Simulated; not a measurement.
# O4I2Bi2Ba2, a composed functional: a self-consistent calculation at fixed positions

Program: an electronic-structure code (development build), plane waves with its own PAW datasets. The cell is disordered. It was generated, and needn't be a real material.

## Input

Lengths are in Å, energies in eV and positions fractional. Keys for the starting density, mixing and convergence are left out.

```yaml
crystal:
  lattice:
    - [6.122449, -0.220755, -1.458315]
    - [0.483977, 6.253353, -0.187746]
    - [-0.154864, -1.089334, 6.89241]
  atoms:
    - { symbol: O, position: [0.297184, 0.413315, 0.32048] }
    - { symbol: O, position: [0.787442, 0.638179, 0.421729] }
    - { symbol: O, position: [0.582651, 0.729306, 0.659662] }
    - { symbol: O, position: [0.410062, 0.97769, 0.779896] }
    - { symbol: I, position: [0.095172, 0.638024, 0.731778] }
    - { symbol: I, position: [0.852872, 0.690561, 0.053446] }
    - { symbol: Bi, position: [0.489407, 0.339202, 0.671856] }
    - { symbol: Bi, position: [0.603967, 0.32937, 0.129476] }
    - { symbol: Ba, position: [0.38659, 0.859916, 0.213829] }
    - { symbol: Ba, position: [0.961002, 0.103129, 0.529143] }
kpoints:
  mp_grid: { grid: [3, 3, 3], shift: [0.0, 0.0, 0.5] }
magnetization:
  spin_polarized: false
scf:
  occupations: { method: cold, width: 0.0219 }
  lower_state_search: "off"
hamiltonian:
  pseudopotentials: { kind: paw }
  xc: { exchange: r2scan, correlation: pbe }
basis:
  ecutwfc: 500
```

## Result

- Free energy: -54068.4392 eV per cell, -5406.8439 eV per atom (its zero depends on the PAW datasets)
- Energy extrapolated to zero smearing: -54068.4392 eV per cell
- Valence electrons: 108
- k-points at the start of the run: 14
- Spin: not polarised

Electrons near each atom are the smooth valence density's integral over a sphere (radii in Å: O 0.95, I 1.40, Bi 1.40, Ba 1.40). The spheres may overlap, only waves up to 11 Å⁻¹ are summed, and the values aren't ionic charges.

| Atom | Electrons |
|---|---|
| O 1 | 5.42 |
| O 2 | 5.42 |
| O 3 | 5.31 |
| O 4 | 5.39 |
| I 5 | 15.10 |
| I 6 | 15.13 |
| Bi 7 | 12.63 |
| Bi 8 | 12.68 |
| Ba 9 | 7.33 |
| Ba 10 | 7.32 |

Long-wave Fourier components of the smooth valence density, as the integral over the cell of the density times exp(-iG·r), in electrons:

| h k l | d, Å | Re | Im |
|---|---|---|---|
| 0 0 1 | 6.656 | -0.06 | 8.45 |
| 0 1 0 | 6.164 | -20.9 | 12.6 |
| 1 0 0 | 6.106 | -9.91 | 7.02 |
| 1 0 -1 | 5.160 | -11.6 | 6.33 |
| 0 1 -1 | 4.996 | 3.42 | 8.98 |
| 1 1 0 | 4.341 | -6.08 | 16.9 |
| 1 -1 0 | 4.335 | 2.24 | -26.8 |
| 1 1 -1 | 4.265 | 3.27 | 4.49 |
| 0 1 1 | 4.163 | -6.97 | 6.93 |
| 1 0 1 | 4.041 | 10.8 | 10.6 |
| 1 -1 -1 | 3.707 | -6.93 | -6.64 |
| 1 -1 1 | 3.562 | -7.01 | -24.4 |
| 0 0 2 | 3.328 | -14.1 | -23.3 |
| 1 0 -2 | 3.271 | 3.86 | 13.1 |

This state isn't known to be the ground state.
